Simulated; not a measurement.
# TmTe, PBE +U with spin-orbit coupling: a self-consistent calculation at fixed positions

Program: an electronic-structure code (development build), plane waves with its own PAW datasets. The cell is a known structure type with other elements put in, then strained and with its atoms displaced. It was generated, and needn't be a real material.

## Input

Lengths are in Å, energies in eV and positions fractional. Keys for the starting density, mixing and convergence are left out.

```yaml
crystal:
  lattice:
    - [0.065535, 3.085932, 3.139887]
    - [3.17684, 0.029959, 3.175462]
    - [3.120252, 3.064919, 0.086548]
  atoms:
    - { symbol: Tm, position: [0.999041, 0.972534, 0.973155], spin: 2, spin_axis: [0.71326, 0.70062, 0.01978] }
    - { symbol: Te, position: [0.542827, 0.45872, 0.507904] }
kpoints:
  mp_grid: { grid: [5, 5, 5], shift: [0.5, 0.5, 0.5] }
magnetization:
  noncollinear: true
  spin_orbit: true
scf:
  occupations: { method: gaussian, width: 0.1697 }
hamiltonian:
  pseudopotentials: { kind: paw_fr }
  xc: pbe
  hubbard:
    projectors: all-electron-ortho-atomic
    sites: [{ species: Tm, l: f, u_eff: 5.55 }]
basis:
  ecutwfc: 420
```

## Result

- Free energy: -19911.8638 eV per cell, -9955.9319 eV per atom (its zero depends on the PAW datasets)
- Energy extrapolated to zero smearing: -19911.8638 eV per cell
- Valence electrons: 39
- k-points at the start of the run: 125
- Spin: spinor wavefunctions
- Total spin moment of the cell: about (0.0, 0.0, 0.0) μB

Electrons near each atom are the smooth valence density's integral over a sphere (radii in Å: Tm 1.40, Te 1.40). The spheres may overlap, only waves up to 11 Å⁻¹ are summed, and the values aren't ionic charges. The spin moments are the program's own, under a smooth weight round each atom that overlaps its neighbours', so an atom can show some of a neighbour's spin and they needn't add up to the total.

| Atom | Electrons | Spin moment (x, y, z), μB |
|---|---|---|
| Tm 1 | 20.97 | 0.04, 0.03, 0.03 |
| Te 2 | 14.33 | 0.00, 0.00, 0.00 |

Eigenvalues of the Hubbard occupation matrices (spin and orbital together):

- Tm 1 4f: 0.00 0.99 0.99 0.99 0.99 0.99 0.99 1.00 1.00 1.00 1.00 1.00 1.00 1.00

Long-wave Fourier components of the smooth valence density, as the integral over the cell of the density times exp(-iG·r), in electrons:

| h k l | d, Å | Re | Im |
|---|---|---|---|
| 1 1 1 | 3.645 | 5.45 | 6.64 |
| 0 1 0 | 3.598 | 6.59 | 0.18 |
| 1 0 0 | 3.545 | 6.88 | 2.99 |
| 0 0 1 | 3.513 | 6.26 | 3.44 |
| 0 1 1 | 3.114 | 24.8 | 7.46 |
| 1 1 0 | 3.112 | 25.7 | 2.78 |
| 1 0 1 | 3.060 | 24.9 | -0.23 |
| 1 2 1 | 2.246 | 18.1 | 7.86 |
| 2 1 1 | 2.200 | 18.4 | 2.27 |
| 1 1 2 | 2.185 | 17.7 | 5.57 |
| 1 -1 0 | 2.180 | 18.3 | -5.46 |
| 0 1 -1 | 2.164 | 18.9 | 2.05 |
| 1 0 -1 | 2.159 | 18.9 | -3.48 |
| 2 2 1 | 1.903 | 4.19 | 6.03 |

This state isn't known to be the ground state. An open f shell has many self-consistent states, and a run often ends in a higher one.
